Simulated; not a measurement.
# SbY, PBE: a self-consistent calculation at fixed positions

Program: an electronic-structure code (development build), plane waves with its own PAW datasets. The cell is a known structure type with other elements put in, at an estimated volume. It was generated, and needn't be a real material.

## Input

Lengths are in Å, energies in eV and positions fractional. Keys for the starting density, mixing and convergence are left out.

```yaml
crystal:
  lattice:
    - [0.0, 3.013719, 3.013719]
    - [3.013719, 0.0, 3.013719]
    - [3.013719, 3.013719, 0.0]
  atoms:
    - { symbol: Sb, position: [0.0, 0.0, 0.0] }
    - { symbol: "Y", position: [0.5, 0.5, 0.5] }
kpoints:
  mp_grid: { grid: [5, 5, 5], shift: [0.0, 0.0, 0.0] }
magnetization:
  spin_polarized: false
scf:
  occupations: { method: fermi_dirac }
  lower_state_search: "off"
hamiltonian:
  pseudopotentials: { kind: paw }
  xc: pbe
basis:
  ecutwfc: 420
```

## Result

- Free energy: -10335.4240 eV per cell, -5167.7120 eV per atom (its zero depends on the PAW datasets)
- Energy extrapolated to zero smearing: -10335.4169 eV per cell
- Valence electrons: 26
- k-points at the start of the run: 10
- Spin: not polarised

Electrons near each atom are the smooth valence density's integral over a sphere (radii in Å: Sb 1.40, Y 1.40). The spheres may overlap, only waves up to 11 Å⁻¹ are summed, and the values aren't ionic charges.

| Atom | Electrons |
|---|---|
| Sb 1 | 13.38 |
| Y 2 | 8.91 |

Long-wave Fourier components of the smooth valence density, as its integral over the cell times exp(-iG·r), in electrons:

| h k l | d, Å | Re | Im |
|---|---|---|---|
| 0 0 1 | 3.480 | 3.93 | 0.00 |
| 0 1 0 | 3.480 | 3.93 | 0.00 |
| 1 0 0 | 3.480 | 3.93 | 0.00 |
| 1 1 1 | 3.480 | 3.93 | 0.00 |
| 0 1 1 | 3.014 | 14.2 | 0.00 |
| 1 0 1 | 3.014 | 14.2 | 0.00 |
| 1 1 0 | 3.014 | 14.2 | 0.00 |
| 0 1 -1 | 2.131 | 9.48 | 0.00 |
| 1 0 -1 | 2.131 | 9.48 | 0.00 |
| 1 1 2 | 2.131 | 9.48 | 0.00 |
| 1 2 1 | 2.131 | 9.48 | 0.00 |
| 1 -1 0 | 2.131 | 9.48 | 0.00 |
| 2 1 1 | 2.131 | 9.48 | 0.00 |
| 0 1 2 | 1.817 | 2.79 | 0.00 |

This state isn't known to be the ground state.
